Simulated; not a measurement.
# Sr2CuO3, r2SCAN: a self-consistent calculation at fixed positions

Program: an electronic-structure code (development build), plane waves with its own PAW datasets. The cell is strained, with displaced atoms. It was generated, and needn't be a real material.

## Input

Lengths are in Å, energies in eV and positions fractional. Keys for the starting density, mixing and convergence are left out.

```yaml
crystal:
  lattice:
    - [0.000137, 0.003081, 3.524163]
    - [-0.003633, -3.873192, -0.003458]
    - [6.371058, 1.940947, -1.760103]
  atoms:
    - { symbol: Sr, position: [0.363989, 0.850197, 0.701398] }
    - { symbol: Sr, position: [0.655304, 0.157412, 0.300742] }
    - { symbol: Cu, position: [0.987989, 0.512168, 0.999901] }
    - { symbol: O, position: [0.161922, 0.658924, 0.309256] }
    - { symbol: O, position: [0.818902, 0.332451, 0.68712] }
    - { symbol: O, position: [0.997929, 0.0055, 0.002551] }
kpoints:
  mp_grid: { grid: [5, 5, 3], shift: [0.0, 0.0, 0.5] }
magnetization:
  spin_polarized: true
scf:
  occupations: { method: gaussian, width: 0.0206 }
hamiltonian:
  pseudopotentials: { kind: paw }
  xc: r2scan
basis:
  ecutwfc: 500
```

## Result

- Free energy: -15453.1443 eV per cell, -2575.5241 eV per atom (its zero depends on the PAW datasets)
- Energy extrapolated to zero smearing: -15453.1439 eV per cell
- Valence electrons: 57
- k-points at the start of the run: 38
- Spin: collinear
- Total spin moment of the cell: about 0.2 μB

Electrons near each atom are the smooth valence density's integral over a sphere (radii in Å: Sr 1.40, Cu 1.40, O 0.95). The spheres may overlap, only waves up to 11 Å⁻¹ are summed, and the values aren't ionic charges. The spin moments are the program's own, from other spheres that don't overlap.

| Atom | Electrons | Spin moment, μB |
|---|---|---|
| Sr 1 | 8.14 | 0.00 |
| Sr 2 | 8.14 | 0.00 |
| Cu 3 | 19.09 | 0.13 |
| O 4 | 5.67 | 0.02 |
| O 5 | 5.67 | 0.02 |
| O 6 | 5.71 | 0.03 |

Long-wave Fourier components of the smooth valence density, as its integral over the cell times exp(-iG·r), in electrons:

| h k l | d, Å | Re | Im |
|---|---|---|---|
| 0 0 1 | 6.369 | 14.1 | -0.10 |
| 0 1 -1 | 3.708 | -9.57 | 0.90 |
| 0 1 0 | 3.704 | -9.19 | 0.71 |
| 1 0 0 | 3.397 | 18.2 | 1.89 |
| 1 0 -1 | 3.397 | 20.3 | 1.92 |
| 0 0 2 | 3.185 | 4.50 | -0.17 |
| 0 1 -2 | 2.864 | -9.41 | 1.21 |
| 0 1 1 | 2.859 | -9.37 | 1.45 |
| 1 0 1 | 2.712 | 17.3 | -0.08 |
| 1 0 -2 | 2.712 | 17.7 | 0.54 |
| 1 -1 0 | 2.609 | -25.2 | -1.85 |
| 1 1 -1 | 2.604 | -25.3 | -0.03 |
| 1 -1 1 | 2.415 | -3.94 | -1.78 |
| 1 -1 -1 | 2.413 | -4.04 | -1.72 |

This state isn't known to be the ground state.
